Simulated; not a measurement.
# F4Ni2, a composed functional: a self-consistent calculation at fixed positions

Program: an electronic-structure code (development build), plane waves with its own PAW datasets. The cell is strained, with displaced atoms. It was generated, and needn't be a real material.

## Input

Lengths are in Å, energies in eV and positions fractional. Keys for the starting density, mixing and convergence are left out.

```yaml
crystal:
  lattice:
    - [4.437297, -0.00479, 0.033958]
    - [-0.00479, 4.493978, 0.015502]
    - [0.02252, 0.010281, 2.973114]
  atoms:
    - { symbol: F, position: [0.346821, 0.229739, 0.944108] }
    - { symbol: F, position: [0.198867, 0.807841, 0.519775] }
    - { symbol: F, position: [0.713819, 0.685281, 0.977048] }
    - { symbol: F, position: [0.79136, 0.140882, 0.485335] }
    - { symbol: Ni, position: [0.991418, 0.99021, 0.009008], spin: 2.0 }
    - { symbol: Ni, position: [0.500655, 0.524407, 0.52088], spin: -2.0 }
kpoints:
  mp_grid: { grid: [4, 4, 6], shift: [0, 0, 0] }
magnetization:
  spin_polarized: true
scf:
  occupations: { method: fermi_dirac }
hamiltonian:
  pseudopotentials: { kind: paw }
  xc:
    exchange: pbe
    correlation: pbe
    exx: [{ coeff: 0.31, omega: 0.742 }, { coeff: 0.045 }]
basis:
  ecutwfc: 420
```

## Result

- Free energy: -14908.5463 eV per cell, -2484.7577 eV per atom (its zero depends on the PAW datasets)
- Energy extrapolated to zero smearing: -14908.5463 eV per cell
- Valence electrons: 64
- k-points at the start of the run: 52
- Spin: collinear
- Total spin moment of the cell: about 0.0 μB

Electrons near each atom are the smooth valence density's integral over a sphere (radii in Å: F 0.96, Ni 1.38). The spheres may overlap, only waves up to 11 Å⁻¹ are summed, and the values aren't ionic charges. The spin moments are the program's own, from other spheres that don't overlap.

| Atom | Electrons | Spin moment, μB |
|---|---|---|
| F 1 | 6.80 | -0.02 |
| F 2 | 6.86 | 0.02 |
| F 3 | 6.88 | -0.03 |
| F 4 | 6.86 | 0.05 |
| Ni 5 | 18.62 | 1.68 |
| Ni 6 | 17.96 | -1.69 |

Long-wave Fourier components of the smooth valence density, as its integral over the cell times exp(-iG·r), in electrons:

| h k l | d, Å | Re | Im |
|---|---|---|---|
| 0 1 0 | 4.494 | 4.78 | 3.79 |
| 1 0 0 | 4.437 | -1.42 | 1.96 |
| 1 -1 0 | 3.161 | 29.3 | -1.83 |
| 1 1 0 | 3.154 | 28.4 | 0.80 |
| 0 0 1 | 2.973 | -0.20 | 3.86 |
| 0 1 1 | 2.487 | 17.9 | -4.41 |
| 1 0 1 | 2.487 | 19.6 | -1.88 |
| 0 1 -1 | 2.471 | 18.0 | 0.44 |
| 1 0 -1 | 2.453 | 15.9 | 4.76 |
| 0 2 0 | 2.247 | 10.6 | -7.92 |
| 2 0 0 | 2.219 | 9.74 | 2.90 |
| 1 1 1 | 2.180 | -15.2 | -0.10 |
| 1 -1 1 | 2.172 | 15.0 | -3.68 |
| 1 -1 -1 | 2.159 | 11.8 | -8.40 |

This state isn't known to be the ground state.
